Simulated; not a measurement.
# Te2OsSc6, PBEsol: a self-consistent calculation at fixed positions

Program: an electronic-structure code (development build), plane waves with its own PAW datasets. The cell matches entry 4344168 of the Crystallography Open Database, at 1.024 times its volume per atom.

## Input

Lengths are in Å, energies in eV and positions fractional. Keys for the starting density, mixing and convergence are left out.

```yaml
crystal:
  lattice:
    - [7.68778793, 0.0, 0.0]
    - [-3.84389396, 6.65782392, 0.0]
    - [0.0, 0.0, 3.89479645]
  atoms:
    - { symbol: Te, position: [0.3333, 0.6667, 0.0], spin: 0.0 }
    - { symbol: Te, position: [0.6667, 0.3333, 0.0], spin: 0.0 }
    - { symbol: Os, position: [0.0, 0.0, 0.5], spin: 2.0 }
    - { symbol: Sc, position: [0.6126, 0.0, 0.5], spin: 0.0 }
    - { symbol: Sc, position: [0.3874, 0.3874, 0.5], spin: 0.0 }
    - { symbol: Sc, position: [0.0, 0.6126, 0.5], spin: 0.0 }
    - { symbol: Sc, position: [0.2386, 0.0, 0.0], spin: 0.0 }
    - { symbol: Sc, position: [0.7614, 0.7614, 0.0], spin: 0.0 }
    - { symbol: Sc, position: [0.0, 0.2386, 0.0], spin: 0.0 }
kpoints:
  mp_grid: { grid: [3, 3, 5], shift: [0.0, 0.0, 0.5] }
magnetization:
  spin_polarized: true
scf:
  occupations: { method: cold, width: 0.0505 }
hamiltonian:
  pseudopotentials: { kind: paw }
  xc: pbesol
basis:
  ecutwfc: 420
```

## Result

- Free energy: -37728.9937 eV per cell, -4192.1104 eV per atom (its zero depends on the PAW datasets)
- Energy extrapolated to zero smearing: -37728.9924 eV per cell
- Valence electrons: 114
- k-points at the start of the run: 12
- Spin: collinear, with every site's spin moment under 0.01 μB

Electrons near each atom are the smooth valence density's integral over a sphere (radii in Å: Te 1.40, Os 1.40, Sc 1.40). The spheres may overlap, only waves up to 11 Å⁻¹ are summed, and the values aren't ionic charges.

| Atom | Electrons |
|---|---|
| Te 1 | 14.26 |
| Te 2 | 14.26 |
| Os 3 | 14.94 |
| Sc 4 | 9.50 |
| Sc 5 | 9.50 |
| Sc 6 | 9.50 |
| Sc 7 | 9.70 |
| Sc 8 | 9.70 |
| Sc 9 | 9.70 |

Long-wave Fourier components of the smooth valence density, as its integral over the cell times exp(-iG·r), in electrons:

| h k l | d, Å | Re | Im |
|---|---|---|---|
| 0 1 0 | 6.658 | 6.24 | 0.00 |
| 1 0 0 | 6.658 | 6.24 | 0.00 |
| 1 -1 0 | 6.658 | 6.22 | 0.00 |
| 0 0 1 | 3.895 | 11.3 | 0.00 |
| 1 1 0 | 3.844 | 17.0 | 3.26 |
| 1 -2 0 | 3.844 | 17.0 | 3.26 |
| 2 -1 0 | 3.844 | 17.0 | -3.26 |
| 0 1 1 | 3.362 | -8.92 | 0.00 |
| 0 1 -1 | 3.362 | -8.92 | 0.00 |
| 1 0 1 | 3.362 | -8.92 | 0.00 |
| 1 0 -1 | 3.362 | -8.92 | 0.00 |
| 1 -1 1 | 3.362 | -8.93 | 0.00 |
| 1 -1 -1 | 3.362 | -8.93 | 0.00 |
| 0 2 0 | 3.329 | 1.95 | 0.00 |

This state isn't known to be the ground state.
